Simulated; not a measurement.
# Se4Tl2Fe2, revPBE with spin-orbit coupling: a self-consistent calculation at fixed positions

Program: an electronic-structure code (development build), plane waves with its own PAW datasets. The cell matches entry 1524708 of the Crystallography Open Database, at 1.002 times its volume per atom.

## Input

Lengths are in Å, energies in eV and positions fractional. Keys for the starting density, mixing and convergence are left out.

```yaml
crystal:
  lattice:
    - [0.0, 5.494537, 0.0]
    - [5.991447, -2.747268, 0.0]
    - [3.359014, 0.0, -6.27374]
  atoms:
    - { symbol: Se, position: [0.5357, 0.0714, 0.7101] }
    - { symbol: Se, position: [0.4643, 0.9286, 0.2899] }
    - { symbol: Tl, position: [0.1752, 0.3504, 0.3686] }
    - { symbol: Tl, position: [0.8248, 0.6496, 0.6314] }
    - { symbol: Fe, position: [0.2493, 0.0, 0.0] }
    - { symbol: Fe, position: [0.7507, 0.0, 0.0] }
    - { symbol: Se, position: [0.1783, 0.3566, 0.9093] }
    - { symbol: Se, position: [0.8217, 0.6434, 0.0907] }
kpoints:
  mp_grid: { grid: [4, 4, 3], shift: [0.0, 0.5, 0.0] }
magnetization:
  noncollinear: true
  spin_orbit: true
scf:
  occupations: { method: fermi_dirac, width: 0.0213 }
hamiltonian:
  pseudopotentials: { kind: paw_fr }
  xc: revpbe
basis:
  ecutwfc: 420
```

## Result

- Free energy: -53845.1294 eV per cell, -6730.6412 eV per atom (its zero depends on the PAW datasets)
- Energy extrapolated to zero smearing: -53845.1254 eV per cell
- Valence electrons: 122
- k-points at the start of the run: 16
- Spin: spinor wavefunctions, with every site's spin moment under 0.01 μB

Electrons near each atom are the smooth valence density's integral over a sphere (radii in Å: Se 1.40, Tl 1.40, Fe 1.40). The spheres may overlap, only waves up to 11 Å⁻¹ are summed, and the values aren't ionic charges.

| Atom | Electrons |
|---|---|
| Se 1 | 15.01 |
| Se 2 | 15.01 |
| Tl 3 | 11.15 |
| Tl 4 | 11.15 |
| Fe 5 | 15.82 |
| Fe 6 | 15.82 |
| Se 7 | 15.01 |
| Se 8 | 15.01 |

Long-wave Fourier components of the smooth valence density, as its integral over the cell times exp(-iG·r), in electrons:

| h k l | d, Å | Re | Im |
|---|---|---|---|
| 0 0 1 | 6.274 | 31.6 | 0.00 |
| 0 1 1 | 5.525 | 27.3 | 0.00 |
| 0 1 0 | 5.282 | 24.0 | 0.00 |
| 1 0 0 | 4.875 | -5.58 | 0.00 |
| 1 -1 0 | 4.875 | -5.58 | 0.00 |
| 1 -1 -1 | 4.334 | 5.22 | 0.00 |
| 1 0 1 | 4.334 | 5.22 | 0.00 |
| 0 1 2 | 3.525 | 25.3 | 0.00 |
| 1 0 -1 | 3.498 | 13.7 | 0.00 |
| 1 -1 1 | 3.498 | 13.7 | 0.00 |
| 0 1 -1 | 3.338 | 2.56 | 0.00 |
| 1 1 1 | 3.220 | -18.9 | 0.00 |
| 1 -2 -1 | 3.220 | -18.9 | 0.00 |
| 0 0 2 | 3.137 | 11.9 | 0.00 |

A later search on this cell and these settings reached a state 150 meV per atom lower, so the state above isn't the ground state.
